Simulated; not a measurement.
# Rh2Bi2, r2SCAN: a self-consistent calculation at fixed positions

Program: an electronic-structure code (development build), plane waves with its own PAW datasets. The cell matches entry 9008914 of the Crystallography Open Database, at 0.990 times its volume per atom.

## Input

Lengths are in Å, energies in eV and positions fractional. Keys for the starting density, mixing and convergence are left out.

```yaml
crystal:
  lattice:
    - [4.07987447, 0.0, 0.0]
    - [-2.03993723, 3.53327692, 0.0]
    - [0.0, 0.0, 5.64346094]
  atoms:
    - { symbol: Rh, position: [0.0, 0.0, 0.0] }
    - { symbol: Rh, position: [0.0, 0.0, 0.5] }
    - { symbol: Bi, position: [0.33333, 0.66667, 0.25] }
    - { symbol: Bi, position: [0.66666, 0.33333, 0.75] }
kpoints:
  mp_grid: { grid: [5, 5, 3], shift: [0.0, 0.0, 0.5] }
magnetization:
  spin_polarized: false
scf:
  occupations: { method: fermi_dirac }
  lower_state_search: "off"
hamiltonian:
  pseudopotentials: { kind: paw }
  xc: r2scan
basis:
  ecutwfc: 500
```

## Result

- Free energy: -37653.4286 eV per cell, -9413.3571 eV per atom (its zero depends on the PAW datasets)
- Energy extrapolated to zero smearing: -37653.3963 eV per cell
- Valence electrons: 64
- k-points at the start of the run: 10
- Spin: not polarised

Electrons near each atom are the smooth valence density's integral over a sphere (radii in Å: Rh 1.40, Bi 1.40). The spheres may overlap, only waves up to 11 Å⁻¹ are summed, and the values aren't ionic charges.

| Atom | Electrons |
|---|---|
| Rh 1 | 16.45 |
| Rh 2 | 16.45 |
| Bi 3 | 12.99 |
| Bi 4 | 12.99 |

Long-wave Fourier components of the smooth valence density, as its integral over the cell times exp(-iG·r), in electrons:

| h k l | d, Å | Re | Im |
|---|---|---|---|
| 1 -1 0 | 3.533 | 15.1 | 0.00 |
| 0 1 0 | 3.533 | 15.1 | 0.00 |
| 1 0 0 | 3.533 | 15.1 | 0.00 |
| 0 1 1 | 2.995 | 13.6 | 0.00 |
| 0 1 -1 | 2.995 | -13.6 | 0.00 |
| 1 0 1 | 2.995 | -13.6 | 0.00 |
| 1 0 -1 | 2.995 | 13.6 | 0.00 |
| 1 -1 1 | 2.995 | 13.6 | 0.00 |
| 1 -1 -1 | 2.995 | -13.6 | 0.00 |
| 0 0 2 | 2.822 | 5.70 | 0.00 |
| 0 1 2 | 2.205 | 20.6 | 0.00 |
| 0 1 -2 | 2.205 | 20.6 | 0.00 |
| 1 0 2 | 2.205 | 20.6 | 0.00 |
| 1 0 -2 | 2.205 | 20.6 | 0.00 |

This state isn't known to be the ground state.
